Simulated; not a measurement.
# DyCa7F16, PBE +U: a self-consistent calculation at fixed positions

Program: an electronic-structure code (development build), plane waves with its own PAW datasets. The cell is a crystal's, with a point defect. It was generated, and needn't be a real material.

## Input

Lengths are in Å, energies in eV and positions fractional. Keys for the starting density, mixing and convergence are left out.

```yaml
crystal:
  lattice:
    - [0.0, 5.466938, 5.466938]
    - [5.466938, 0.0, 5.466938]
    - [5.466938, 5.466938, 0.0]
  atoms:
    - { symbol: Dy, position: [0.0, 0.0, 0.0], spin: 4.0 }
    - { symbol: Ca, position: [0.0, 0.0, 0.5] }
    - { symbol: Ca, position: [0.0, 0.5, 0.0] }
    - { symbol: Ca, position: [0.0, 0.5, 0.5] }
    - { symbol: Ca, position: [0.5, 0.0, 0.0] }
    - { symbol: Ca, position: [0.5, 0.0, 0.5] }
    - { symbol: Ca, position: [0.5, 0.5, 0.0] }
    - { symbol: Ca, position: [0.5, 0.5, 0.5] }
    - { symbol: F, position: [0.125, 0.125, 0.125] }
    - { symbol: F, position: [0.125, 0.125, 0.625] }
    - { symbol: F, position: [0.125, 0.625, 0.125] }
    - { symbol: F, position: [0.125, 0.625, 0.625] }
    - { symbol: F, position: [0.625, 0.125, 0.125] }
    - { symbol: F, position: [0.625, 0.125, 0.625] }
    - { symbol: F, position: [0.625, 0.625, 0.125] }
    - { symbol: F, position: [0.625, 0.625, 0.625] }
    - { symbol: F, position: [0.375, 0.375, 0.375] }
    - { symbol: F, position: [0.375, 0.375, 0.875] }
    - { symbol: F, position: [0.375, 0.875, 0.375] }
    - { symbol: F, position: [0.375, 0.875, 0.875] }
    - { symbol: F, position: [0.875, 0.375, 0.375] }
    - { symbol: F, position: [0.875, 0.375, 0.875] }
    - { symbol: F, position: [0.875, 0.875, 0.375] }
    - { symbol: F, position: [0.875, 0.875, 0.875] }
kpoints:
  mp_grid: { grid: [3, 3, 3], shift: [0.0, 0.0, 0.0] }
magnetization:
  spin_polarized: true
scf:
  occupations: { method: fermi_dirac }
hamiltonian:
  pseudopotentials: { kind: paw }
  xc: pbe
  hubbard:
    projectors: all-electron-ortho-atomic
    sites: [{ species: Dy, l: f, u_eff: 5.48 }]
basis:
  ecutwfc: 420
```

## Result

- Free energy: -36305.3754 eV per cell, -1512.7240 eV per atom (its zero depends on the PAW datasets)
- Energy extrapolated to zero smearing: -36305.3690 eV per cell
- Valence electrons: 202
- k-points at the start of the run: 14 (the crystal's symmetry wasn't imposed)
- Spin: collinear

Electrons near each atom are the smooth valence density's integral over a sphere (radii in Å: Dy 1.40, Ca 1.40, F 0.96). The spheres may overlap, only waves up to 11 Å⁻¹ are summed, and the values aren't ionic charges. The spin moments are the program's own, from other spheres that don't overlap.

| Atom | Electrons | Spin moment, μB |
|---|---|---|
| Dy 1 | 18.11 | 3.95 |
| Ca 2 | 8.51 | 0.00 |
| Ca 3 | 8.51 | 0.00 |
| Ca 4 | 8.51 | 0.00 |
| Ca 5 | 8.51 | 0.00 |
| Ca 6 | 8.51 | 0.00 |
| Ca 7 | 8.51 | 0.00 |
| Ca 8 | 8.52 | 0.00 |
| F 9 | 6.75 | 0.00 |
| F 10 | 6.75 | 0.00 |
| F 11 | 6.75 | 0.00 |
| F 12 | 6.74 | 0.00 |
| F 13 | 6.75 | 0.00 |
| F 14 | 6.74 | 0.00 |
| F 15 | 6.74 | 0.00 |
| F 16 | 6.74 | 0.00 |
| F 17 | 6.74 | 0.00 |
| F 18 | 6.74 | 0.00 |
| F 19 | 6.74 | 0.00 |
| F 20 | 6.75 | 0.00 |
| F 21 | 6.74 | 0.00 |
| F 22 | 6.75 | 0.00 |
| F 23 | 6.75 | 0.00 |
| F 24 | 6.75 | 0.00 |

Eigenvalues of the Hubbard occupation matrices (spin up; spin down):

- Dy 1 4f: 1.00 1.00 1.00 1.00 1.00 1.00 1.00; 0.00 0.00 0.00 0.01 0.99 0.99 0.99

Long-wave Fourier components of the smooth valence density, as its integral over the cell times exp(-iG·r), in electrons:

| h k l | d, Å | Re | Im |
|---|---|---|---|
| 0 1 0 | 6.313 | 9.24 | 0.00 |
| 1 0 0 | 6.313 | 9.24 | 0.00 |
| 0 0 1 | 6.313 | 9.24 | 0.00 |
| 1 1 1 | 6.313 | 9.24 | 0.00 |
| 0 1 1 | 5.467 | 9.01 | 0.00 |
| 1 0 1 | 5.467 | 9.01 | 0.00 |
| 1 1 0 | 5.467 | 9.01 | 0.00 |
| 1 -1 0 | 3.866 | 8.19 | 0.00 |
| 0 1 -1 | 3.866 | 8.19 | 0.00 |
| 1 0 -1 | 3.866 | 8.19 | 0.00 |
| 1 1 2 | 3.866 | 8.19 | 0.00 |
| 1 2 1 | 3.866 | 8.19 | 0.00 |
| 2 1 1 | 3.866 | 8.19 | 0.00 |
| 1 -1 1 | 3.297 | 7.65 | 0.00 |

This state isn't known to be the ground state. An open f shell has many self-consistent states, and a run often ends in a higher one.
